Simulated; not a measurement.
# SrAs2Cu4, PBE: a self-consistent calculation at fixed positions

Program: an electronic-structure code (development build), plane waves with its own PAW datasets. The cell matches entry 1521016 of the Crystallography Open Database, at 1.029 times its volume per atom.

## Input

Lengths are in Å, energies in eV and positions fractional. Keys for the starting density, mixing and convergence are left out.

```yaml
crystal:
  lattice:
    - [2.121807, 3.675073, 0.0]
    - [-2.121807, 3.675073, 0.0]
    - [0.0, -2.450049, 7.89287]
  atoms:
    - { symbol: Sr, position: [0.0, 0.0, 0.0] }
    - { symbol: As, position: [0.2474, 0.2474, 0.7422] }
    - { symbol: As, position: [0.7526, 0.7526, 0.2578] }
    - { symbol: Cu, position: [0.1434, 0.1434, 0.4302] }
    - { symbol: Cu, position: [0.8566, 0.8566, 0.5698] }
    - { symbol: Cu, position: [0.4385, 0.4385, 0.3155] }
    - { symbol: Cu, position: [0.5615, 0.5615, 0.6845] }
kpoints:
  mp_grid: { grid: [5, 5, 3], shift: [0.0, 0.0, 0.5] }
magnetization:
  spin_polarized: false
scf:
  occupations: { method: fermi_dirac }
  lower_state_search: "off"
hamiltonian:
  pseudopotentials: { kind: paw }
  xc: pbe
basis:
  ecutwfc: 420
```

## Result

- Free energy: -39759.5553 eV per cell, -5679.9365 eV per atom (its zero depends on the PAW datasets)
- Energy extrapolated to zero smearing: -39759.5261 eV per cell
- Valence electrons: 116
- k-points at the start of the run: 24
- Spin: not polarised

Electrons near each atom are the smooth valence density's integral over a sphere (radii in Å: Sr 1.40, As 1.40, Cu 1.40). The spheres may overlap, only waves up to 11 Å⁻¹ are summed, and the values aren't ionic charges.

| Atom | Electrons |
|---|---|
| Sr 1 | 8.07 |
| As 2 | 14.22 |
| As 3 | 14.22 |
| Cu 4 | 18.59 |
| Cu 5 | 18.59 |
| Cu 6 | 18.64 |
| Cu 7 | 18.64 |

Long-wave Fourier components of the smooth valence density, as its integral over the cell times exp(-iG·r), in electrons:

| h k l | d, Å | Re | Im |
|---|---|---|---|
| 0 0 1 | 7.893 | -40.2 | 0.00 |
| 0 0 2 | 3.946 | -18.6 | 0.00 |
| 0 1 0 | 3.632 | -3.60 | 0.00 |
| 1 0 0 | 3.632 | -3.60 | 0.00 |
| 1 1 -1 | 3.632 | -3.60 | 0.00 |
| 0 1 -1 | 3.510 | -1.54 | 0.00 |
| 1 1 0 | 3.510 | -1.54 | 0.00 |
| 1 0 -1 | 3.510 | -1.54 | 0.00 |
| 0 1 1 | 3.122 | -0.34 | 0.00 |
| 1 1 -2 | 3.122 | -0.34 | 0.00 |
| 1 0 1 | 3.122 | -0.34 | 0.00 |
| 0 1 -2 | 2.903 | 10.2 | 0.00 |
| 1 0 -2 | 2.903 | 10.2 | 0.00 |
| 1 1 1 | 2.903 | 10.2 | 0.00 |

This state isn't known to be the ground state.
